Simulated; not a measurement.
# Sc3Ag3Sn3, PBE: a self-consistent calculation at fixed positions

Program: an electronic-structure code (development build), plane waves with its own PAW datasets. The cell matches entry 4307156 of the Crystallography Open Database, at 0.999 times its volume per atom.

## Input

Lengths are in Å, energies in eV and positions fractional. Keys for the starting density, mixing and convergence are left out.

```yaml
crystal:
  lattice:
    - [3.539942, 6.131358, 0.0]
    - [-3.539942, 6.131358, 0.0]
    - [0.0, 0.0, 4.337704]
  atoms:
    - { symbol: Sc, position: [0.5618, 0.4382, 0.5] }
    - { symbol: Sc, position: [0.4382, 0.0, 0.5] }
    - { symbol: Sc, position: [0.0, 0.5618, 0.5] }
    - { symbol: Ag, position: [0.2434, 0.7566, 0.0] }
    - { symbol: Ag, position: [0.7566, 0.0, 0.0] }
    - { symbol: Ag, position: [0.0, 0.2434, 0.0] }
    - { symbol: Sn, position: [0.6667, 0.6666, 0.0] }
    - { symbol: Sn, position: [0.3333, 0.3334, 0.0] }
    - { symbol: Sn, position: [0.0, 0.0, 0.5] }
kpoints:
  mp_grid: { grid: [3, 3, 4], shift: [0.0, 0.0, 0.5] }
magnetization:
  spin_polarized: false
scf:
  occupations: { method: fermi_dirac }
  lower_state_search: "off"
hamiltonian:
  pseudopotentials: { kind: paw }
  xc: pbe
basis:
  ecutwfc: 420
```

## Result

- Free energy: -47255.8436 eV per cell, -5250.6493 eV per atom (its zero depends on the PAW datasets)
- Energy extrapolated to zero smearing: -47255.7971 eV per cell
- Valence electrons: 132
- k-points at the start of the run: 8
- Spin: not polarised

Electrons near each atom are the smooth valence density's integral over a sphere (radii in Å: Sc 1.40, Ag 1.40, Sn 1.40). The spheres may overlap, only waves up to 11 Å⁻¹ are summed, and the values aren't ionic charges.

| Atom | Electrons |
|---|---|
| Sc 1 | 9.44 |
| Sc 2 | 9.44 |
| Sc 3 | 9.44 |
| Ag 4 | 18.21 |
| Ag 5 | 18.21 |
| Ag 6 | 18.21 |
| Sn 7 | 12.51 |
| Sn 8 | 12.51 |
| Sn 9 | 12.44 |

Long-wave Fourier components of the smooth valence density, as its integral over the cell times exp(-iG·r), in electrons:

| h k l | d, Å | Re | Im |
|---|---|---|---|
| 0 1 0 | 6.131 | 10.5 | 0.00 |
| 1 0 0 | 6.131 | 10.5 | 0.00 |
| 1 1 0 | 6.131 | 10.5 | 0.00 |
| 0 0 1 | 4.338 | 32.6 | 0.00 |
| 0 1 1 | 3.541 | 2.64 | 0.00 |
| 0 1 -1 | 3.541 | 2.64 | 0.00 |
| 1 0 1 | 3.541 | 2.65 | 0.00 |
| 1 0 -1 | 3.541 | 2.65 | 0.00 |
| 1 1 1 | 3.541 | 2.65 | 0.00 |
| 1 1 -1 | 3.541 | 2.65 | 0.00 |
| 1 -1 0 | 3.540 | 7.05 | 16.5 |
| 1 2 0 | 3.540 | 7.05 | 16.5 |
| 2 1 0 | 3.540 | 7.05 | -16.5 |
| 0 2 0 | 3.066 | 2.70 | 0.00 |

This state isn't known to be the ground state.
